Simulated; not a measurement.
# Gd4Ni4La4, a composed functional: a self-consistent calculation at fixed positions

Program: an electronic-structure code (development build), plane waves with its own PAW datasets. The cell is a known structure type with other elements put in, at an estimated volume. It was generated, and needn't be a real material.

## Input

Lengths are in Å, energies in eV and positions fractional. Keys for the starting density, mixing and convergence are left out.

```yaml
crystal:
  lattice:
    - [7.440209, 0.0, 0.0]
    - [0.0, 4.442817, 0.0]
    - [0.0, 0.0, 8.508479]
  atoms:
    - { symbol: Gd, position: [0.01789, 0.25, 0.67656] }
    - { symbol: Gd, position: [0.48211, 0.75, 0.17656] }
    - { symbol: Gd, position: [0.51789, 0.25, 0.82344] }
    - { symbol: Gd, position: [0.98211, 0.75, 0.32344] }
    - { symbol: Ni, position: [0.15738, 0.25, 0.06922] }
    - { symbol: Ni, position: [0.34262, 0.75, 0.56922] }
    - { symbol: Ni, position: [0.65738, 0.25, 0.43078] }
    - { symbol: Ni, position: [0.84262, 0.75, 0.93078] }
    - { symbol: La, position: [0.27997, 0.25, 0.38311] }
    - { symbol: La, position: [0.22003, 0.75, 0.88311] }
    - { symbol: La, position: [0.77997, 0.25, 0.11689] }
    - { symbol: La, position: [0.72003, 0.75, 0.61689] }
kpoints:
  mp_grid: { grid: [3, 4, 2], shift: [0.0, 0.0, 0.5] }
magnetization:
  spin_polarized: false
scf:
  occupations: { method: fermi_dirac }
  lower_state_search: "off"
hamiltonian:
  pseudopotentials: { kind: paw }
  xc:
    exchange: { pbe: { weight: 1.0, kappa: 0.71, mu: 0.1185 } }
    correlation: pbe
basis:
  ecutwfc: 420
```

## Result

- Free energy: -84572.9339 eV per cell, -7047.7445 eV per atom (its zero depends on the PAW datasets)
- Energy extrapolated to zero smearing: -84571.1883 eV per cell
- Valence electrons: 188
- k-points at the start of the run: 6
- Spin: not polarised

Electrons near each atom are the smooth valence density's integral over a sphere (radii in Å: Gd 1.40, Ni 1.38, La 1.40). The spheres may overlap, only waves up to 11 Å⁻¹ are summed, and the values aren't ionic charges.

| Atom | Electrons |
|---|---|
| Gd 1 | 15.93 |
| Gd 2 | 15.93 |
| Gd 3 | 15.93 |
| Gd 4 | 15.93 |
| Ni 5 | 17.52 |
| Ni 6 | 17.52 |
| Ni 7 | 17.52 |
| Ni 8 | 17.52 |
| La 9 | 8.47 |
| La 10 | 8.47 |
| La 11 | 8.47 |
| La 12 | 8.47 |

Long-wave Fourier components of the smooth valence density, as its integral over the cell times exp(-iG·r), in electrons:

| h k l | d, Å | Re | Im |
|---|---|---|---|
| 1 0 1 | 5.601 | 10.8 | 0.00 |
| 1 0 -1 | 5.601 | 10.8 | 0.00 |
| 0 0 2 | 4.254 | 10.6 | 0.00 |
| 0 1 1 | 3.938 | 4.29 | 0.00 |
| 0 1 -1 | 3.938 | -4.29 | 0.00 |
| 2 0 0 | 3.720 | 3.99 | 0.00 |
| 1 0 2 | 3.693 | -21.2 | 0.00 |
| 1 0 -2 | 3.693 | 21.2 | 0.00 |
| 1 1 1 | 3.481 | -27.1 | 0.00 |
| 1 1 -1 | 3.481 | -27.1 | 0.00 |
| 1 -1 1 | 3.481 | 27.1 | 0.00 |
| 1 -1 -1 | 3.481 | 27.1 | 0.00 |
| 2 0 1 | 3.409 | -8.25 | 0.00 |
| 2 0 -1 | 3.409 | 8.25 | 0.00 |

This state isn't known to be the ground state.
